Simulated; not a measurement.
# Pr4, a composed functional: a self-consistent calculation at fixed positions

Program: an electronic-structure code (development build), plane waves with its own PAW datasets. The system is an isolated atom, molecule or cluster in a periodic box.

## Input

Lengths are in Å, energies in eV and positions fractional. Keys for the starting density, mixing and convergence are left out.

```yaml
crystal:
  lattice:
    - [13.702451, 0.0, 0.0]
    - [0.0, 13.702451, 0.0]
    - [0.0, 0.0, 13.702451]
  atoms:
    - { symbol: Pr, position: [0.5, 0.5, 0.5] }
    - { symbol: Pr, position: [0.5, 0.660204438, 0.660204438] }
    - { symbol: Pr, position: [0.660204438, 0.5, 0.339795562] }
    - { symbol: Pr, position: [0.339795562, 0.5, 0.660204438] }
kpoints:
  mp_grid: { grid: [1, 1, 1], shift: [0.0, 0.0, 0.0] }
magnetization:
  spin_polarized: false
scf:
  occupations: { method: fermi_dirac }
  lower_state_search: "off"
hamiltonian:
  pseudopotentials: { kind: paw }
  xc: { exchange: b88, correlation: none }
basis:
  ecutwfc: 420
```

## Result

- Free energy: -27475.3912 eV per cell, -6868.8478 eV per atom (its zero depends on the PAW datasets)
- Energy extrapolated to zero smearing: -27474.2787 eV per cell
- Valence electrons: 52
- k-points at the start of the run: 1
- Spin: not polarised

Electrons near each atom are the smooth valence density's integral over a sphere (radii in Å: Pr 1.40). The spheres may overlap, only waves up to 11 Å⁻¹ are summed, and the values aren't ionic charges.

| Atom | Electrons |
|---|---|
| Pr 1 | 10.58 |
| Pr 2 | 10.45 |
| Pr 3 | 10.37 |
| Pr 4 | 10.45 |

Long-wave Fourier components of the smooth valence density, as its integral over the cell times exp(-iG·r), in electrons:

| h k l | d, Å | Re | Im |
|---|---|---|---|
| 0 0 1 | 13.703 | -32.1 | 10.4 |
| 0 1 0 | 13.703 | -43.6 | 10.4 |
| 1 0 0 | 13.703 | -37.9 | -0.01 |
| 0 1 1 | 9.689 | 19.3 | -10.7 |
| 0 1 -1 | 9.689 | 36.1 | 0.03 |
| 1 0 1 | 9.689 | 41.5 | -9.93 |
| 1 0 -1 | 9.689 | 8.15 | 9.89 |
| 1 1 0 | 9.689 | 30.7 | -9.89 |
| 1 -1 0 | 9.689 | 30.6 | 9.95 |
| 1 1 1 | 7.911 | -28.9 | 10.3 |
| 1 1 -1 | 7.911 | -13.0 | -0.08 |
| 1 -1 1 | 7.911 | -44.7 | 0.00 |
| 1 -1 -1 | 7.911 | 2.88 | -10.2 |
| 0 0 2 | 6.851 | -2.72 | -9.73 |

This state isn't known to be the ground state.
